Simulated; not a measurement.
# MnCo2Sn, PBE: a self-consistent calculation at fixed positions

Program: an electronic-structure code (development build), plane waves with its own PAW datasets. The cell is a known structure type with other elements put in, then strained and with its atoms displaced. It was generated, and needn't be a real material.

## Input

Lengths are in Å, energies in eV and positions fractional. Keys for the starting density, mixing and convergence are left out.

```yaml
crystal:
  lattice:
    - [-0.008016, 3.180698, 3.269054]
    - [3.06309, 0.145675, 3.115363]
    - [3.194414, 3.158331, 0.014351]
  atoms:
    - { symbol: Mn, position: [0.049226, 0.993778, 0.994793] }
    - { symbol: Co, position: [0.255278, 0.311688, 0.242946] }
    - { symbol: Co, position: [0.739499, 0.744493, 0.775322] }
    - { symbol: Sn, position: [0.503547, 0.532627, 0.524556] }
kpoints:
  mp_grid: { grid: [5, 5, 5], shift: [0.5, 0.5, 0.5] }
magnetization:
  spin_polarized: false
scf:
  occupations: { method: fermi_dirac }
  lower_state_search: "off"
hamiltonian:
  pseudopotentials: { kind: paw }
  xc: pbe
basis:
  ecutwfc: 420
```

## Result

- Free energy: -20173.3365 eV per cell, -5043.3341 eV per atom (its zero depends on the PAW datasets)
- Energy extrapolated to zero smearing: -20173.1275 eV per cell
- Valence electrons: 63
- k-points at the start of the run: 63
- Spin: not polarised

Electrons near each atom are the smooth valence density's integral over a sphere (radii in Å: Mn 1.40, Co 1.39, Sn 1.40). The spheres may overlap, only waves up to 11 Å⁻¹ are summed, and the values aren't ionic charges.

| Atom | Electrons |
|---|---|
| Mn 1 | 14.31 |
| Co 2 | 16.58 |
| Co 3 | 16.55 |
| Sn 4 | 12.37 |

Long-wave Fourier components of the smooth valence density, as the integral over the cell of the density times exp(-iG·r), in electrons:

| h k l | d, Å | Re | Im |
|---|---|---|---|
| 1 0 0 | 3.689 | 0.15 | -3.35 |
| 1 1 1 | 3.681 | 6.74 | -0.13 |
| 0 0 1 | 3.657 | 5.01 | 1.68 |
| 0 1 0 | 3.457 | -3.25 | 3.30 |
| 1 1 0 | 3.179 | -6.07 | -0.82 |
| 0 1 1 | 3.128 | -6.40 | 3.76 |
| 1 0 1 | 3.091 | -7.17 | -3.35 |
| 1 0 -1 | 2.283 | 35.0 | -0.48 |
| 2 1 1 | 2.280 | 33.2 | -10.9 |
| 1 1 2 | 2.246 | 33.5 | -10.4 |
| 1 2 1 | 2.181 | 30.4 | -12.1 |
| 0 1 -1 | 2.158 | 33.0 | -2.54 |
| 1 -1 0 | 2.155 | 32.8 | 2.15 |
| 2 1 0 | 1.957 | 6.91 | -3.59 |

This state isn't known to be the ground state. Spin polarisation was switched off, and a magnetic state may lie much lower.
